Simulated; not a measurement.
# Ba2Sb2Li2, PBEsol: a self-consistent calculation at fixed positions

Program: an electronic-structure code (development build), plane waves with its own PAW datasets. The cell is strained, with displaced atoms. It was generated, and needn't be a real material.

## Input

Lengths are in Å, energies in eV and positions fractional. Keys for the starting density, mixing and convergence are left out.

```yaml
crystal:
  lattice:
    - [4.874227, 0.01164, 0.037248]
    - [-2.427033, 4.245835, -0.009895]
    - [0.068546, 0.018548, 8.858076]
  atoms:
    - { symbol: Ba, position: [0.004894, 0.993704, 0.013829] }
    - { symbol: Ba, position: [0.003559, 0.004077, 0.477366] }
    - { symbol: Sb, position: [0.659176, 0.290612, 0.242471] }
    - { symbol: Sb, position: [0.353628, 0.690564, 0.756128] }
    - { symbol: Li, position: [0.331586, 0.66928, 0.263628] }
    - { symbol: Li, position: [0.693026, 0.353371, 0.748678] }
kpoints:
  mp_grid: { grid: [4, 4, 2], shift: [0.0, 0.5, 0.5] }
magnetization:
  spin_polarized: false
scf:
  occupations: { method: cold, width: 0.1673 }
  lower_state_search: "off"
hamiltonian:
  pseudopotentials: { kind: paw }
  xc: pbesol
basis:
  ecutwfc: 420
```

## Result

- Free energy: -24952.9244 eV per cell, -4158.8207 eV per atom (its zero depends on the PAW datasets)
- Energy extrapolated to zero smearing: -24952.9244 eV per cell
- Valence electrons: 56
- k-points at the start of the run: 16
- Spin: not polarised

Electrons near each atom are the smooth valence density's integral over a sphere (radii in Å: Ba 1.40, Sb 1.40, Li 1.40). The spheres may overlap, only waves up to 11 Å⁻¹ are summed, and the values aren't ionic charges.

| Atom | Electrons |
|---|---|
| Ba 1 | 7.38 |
| Ba 2 | 7.37 |
| Sb 3 | 13.26 |
| Sb 4 | 13.17 |
| Li 5 | 2.69 |
| Li 6 | 2.63 |

Long-wave Fourier components of the smooth valence density, as the integral over the cell of the density times exp(-iG·r), in electrons:

| h k l | d, Å | Re | Im |
|---|---|---|---|
| 0 0 1 | 8.857 | 1.02 | -1.89 |
| 0 0 2 | 4.429 | -16.4 | 0.76 |
| 0 1 0 | 4.252 | 1.69 | -0.19 |
| 1 0 0 | 4.237 | -3.83 | 0.39 |
| 1 -1 0 | 4.220 | -4.91 | 0.99 |
| 1 0 1 | 3.845 | 13.4 | -1.34 |
| 0 1 1 | 3.839 | -17.1 | -2.52 |
| 0 1 -1 | 3.827 | 16.7 | 2.65 |
| 1 -1 1 | 3.826 | -13.9 | 0.05 |
| 1 0 -1 | 3.800 | -14.1 | 1.70 |
| 1 -1 -1 | 3.793 | 13.0 | -1.08 |
| 1 0 2 | 3.085 | 20.5 | -0.49 |
| 0 1 2 | 3.073 | 12.8 | 0.51 |
| 1 -1 2 | 3.072 | 18.2 | -0.85 |

This state isn't known to be the ground state.
